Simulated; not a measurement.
# S8Y4K2Re2, r2SCAN: a self-consistent calculation at fixed positions

Program: an electronic-structure code (development build), plane waves with its own PAW datasets. The cell is a known structure type with other elements put in, at an estimated volume. It was generated, and needn't be a real material.

## Input

Lengths are in Å, energies in eV and positions fractional. Keys for the starting density, mixing and convergence are left out.

```yaml
crystal:
  lattice:
    - [3.934592, 0.0, 0.0]
    - [1.967296, -6.650681, 0.0]
    - [0.0, 0.0, -13.623306]
  atoms:
    - { symbol: S, position: [0.26425, 0.4715, 0.38935] }
    - { symbol: S, position: [0.73575, 0.5285, 0.88935] }
    - { symbol: S, position: [0.73575, 0.5285, 0.61065] }
    - { symbol: S, position: [0.26425, 0.4715, 0.11065] }
    - { symbol: "Y", position: [0.36578, 0.26844, 0.93685] }
    - { symbol: "Y", position: [0.63422, 0.73156, 0.43685] }
    - { symbol: "Y", position: [0.63422, 0.73156, 0.06315] }
    - { symbol: "Y", position: [0.36578, 0.26844, 0.56315] }
    - { symbol: S, position: [0.0, 0.0, 0.0] }
    - { symbol: S, position: [0.0, 0.0, 0.5] }
    - { symbol: K, position: [0.11015, 0.7797, 0.75] }
    - { symbol: K, position: [0.88985, 0.2203, 0.25] }
    - { symbol: S, position: [0.43252, 0.13496, 0.75] }
    - { symbol: S, position: [0.56748, 0.86504, 0.25] }
    - { symbol: Re, position: [0.83744, 0.32512, 0.75] }
    - { symbol: Re, position: [0.16256, 0.67488, 0.25] }
kpoints:
  mp_grid: { grid: [5, 3, 2], shift: [0.5, 0.5, 0.0] }
magnetization:
  spin_polarized: false
scf:
  occupations: { method: fermi_dirac }
  lower_state_search: "off"
hamiltonian:
  pseudopotentials: { kind: paw }
  xc: r2scan
basis:
  ecutwfc: 500
```

## Result

- Free energy: -47556.4299 eV per cell, -2972.2769 eV per atom (its zero depends on the PAW datasets)
- Energy extrapolated to zero smearing: -47556.3023 eV per cell
- Valence electrons: 140
- k-points at the start of the run: 16
- Spin: not polarised

Electrons near each atom are the smooth valence density's integral over a sphere (radii in Å: S 1.32, Y 1.40, K 1.40, Re 1.40). The spheres may overlap, only waves up to 11 Å⁻¹ are summed, and the values aren't ionic charges.

| Atom | Electrons |
|---|---|
| S 1 | 5.59 |
| S 2 | 5.59 |
| S 3 | 5.59 |
| S 4 | 5.59 |
| Y 5 | 8.90 |
| Y 6 | 8.90 |
| Y 7 | 8.90 |
| Y 8 | 8.90 |
| S 9 | 5.41 |
| S 10 | 5.41 |
| K 11 | 7.87 |
| K 12 | 7.87 |
| S 13 | 5.68 |
| S 14 | 5.68 |
| Re 15 | 13.91 |
| Re 16 | 13.91 |

Long-wave Fourier components of the smooth valence density, as its integral over the cell times exp(-iG·r), in electrons:

| h k l | d, Å | Re | Im |
|---|---|---|---|
| 0 0 2 | 6.812 | -12.4 | 0.00 |
| 0 1 0 | 6.651 | -16.3 | 0.00 |
| 0 1 1 | 5.976 | 26.4 | 0.00 |
| 0 1 -1 | 5.976 | -26.4 | 0.00 |
| 0 1 2 | 4.759 | 5.40 | 0.00 |
| 0 1 -2 | 4.759 | 5.40 | 0.00 |
| 1 0 0 | 3.773 | 2.14 | 0.00 |
| 1 1 0 | 3.773 | 2.14 | 0.00 |
| 0 1 3 | 3.750 | 10.2 | 0.00 |
| 0 1 -3 | 3.750 | -10.2 | 0.00 |
| 1 0 1 | 3.636 | -8.02 | 0.00 |
| 1 0 -1 | 3.636 | 8.02 | 0.00 |
| 1 1 1 | 3.636 | 8.02 | 0.00 |
| 1 1 -1 | 3.636 | -8.02 | 0.00 |

This state isn't known to be the ground state.
